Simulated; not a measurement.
# HgNd, PBE: a self-consistent calculation at fixed positions

Program: an electronic-structure code (development build), plane waves with its own PAW datasets. The cell matches entry 1523853 of the Crystallography Open Database, at 0.990 times its volume per atom.

## Input

Lengths are in Å, energies in eV and positions fractional. Keys for the starting density, mixing and convergence are left out.

```yaml
crystal:
  lattice:
    - [3.766361, 0.0, 0.0]
    - [0.0, 3.766361, 0.0]
    - [0.0, 0.0, 3.766361]
  atoms:
    - { symbol: Hg, position: [0.0, 0.0, 0.0] }
    - { symbol: Nd, position: [0.5, 0.5, 0.5] }
kpoints:
  mp_grid: { grid: [5, 5, 5], shift: [0.0, 0.0, 0.0] }
magnetization:
  spin_polarized: false
scf:
  occupations: { method: fermi_dirac }
  lower_state_search: "off"
hamiltonian:
  pseudopotentials: { kind: paw }
  xc: pbe
basis:
  ecutwfc: 420
```

## Result

- Free energy: -21143.7318 eV per cell, -10571.8659 eV per atom (its zero depends on the PAW datasets)
- Energy extrapolated to zero smearing: -21143.4111 eV per cell
- Valence electrons: 34
- k-points at the start of the run: 10
- Spin: not polarised

Electrons near each atom are the smooth valence density's integral over a sphere (radii in Å: Hg 1.40, Nd 1.40). The spheres may overlap, only waves up to 11 Å⁻¹ are summed, and the values aren't ionic charges.

| Atom | Electrons |
|---|---|
| Hg 1 | 18.69 |
| Nd 2 | 11.53 |

Long-wave Fourier components of the smooth valence density, as its integral over the cell times exp(-iG·r), in electrons:

| h k l | d, Å | Re | Im |
|---|---|---|---|
| 0 0 1 | 3.766 | 6.37 | 0.00 |
| 0 1 0 | 3.766 | 6.37 | 0.00 |
| 1 0 0 | 3.766 | 6.37 | 0.00 |
| 0 1 1 | 2.663 | 16.7 | 0.00 |
| 0 1 -1 | 2.663 | 16.7 | 0.00 |
| 1 0 1 | 2.663 | 16.7 | 0.00 |
| 1 0 -1 | 2.663 | 16.7 | 0.00 |
| 1 1 0 | 2.663 | 16.7 | 0.00 |
| 1 -1 0 | 2.663 | 16.7 | 0.00 |
| 1 1 1 | 2.175 | 4.71 | 0.00 |
| 1 1 -1 | 2.175 | 4.71 | 0.00 |
| 1 -1 1 | 2.175 | 4.71 | 0.00 |
| 1 -1 -1 | 2.175 | 4.71 | 0.00 |
| 0 0 2 | 1.883 | 9.66 | 0.00 |

This state isn't known to be the ground state.
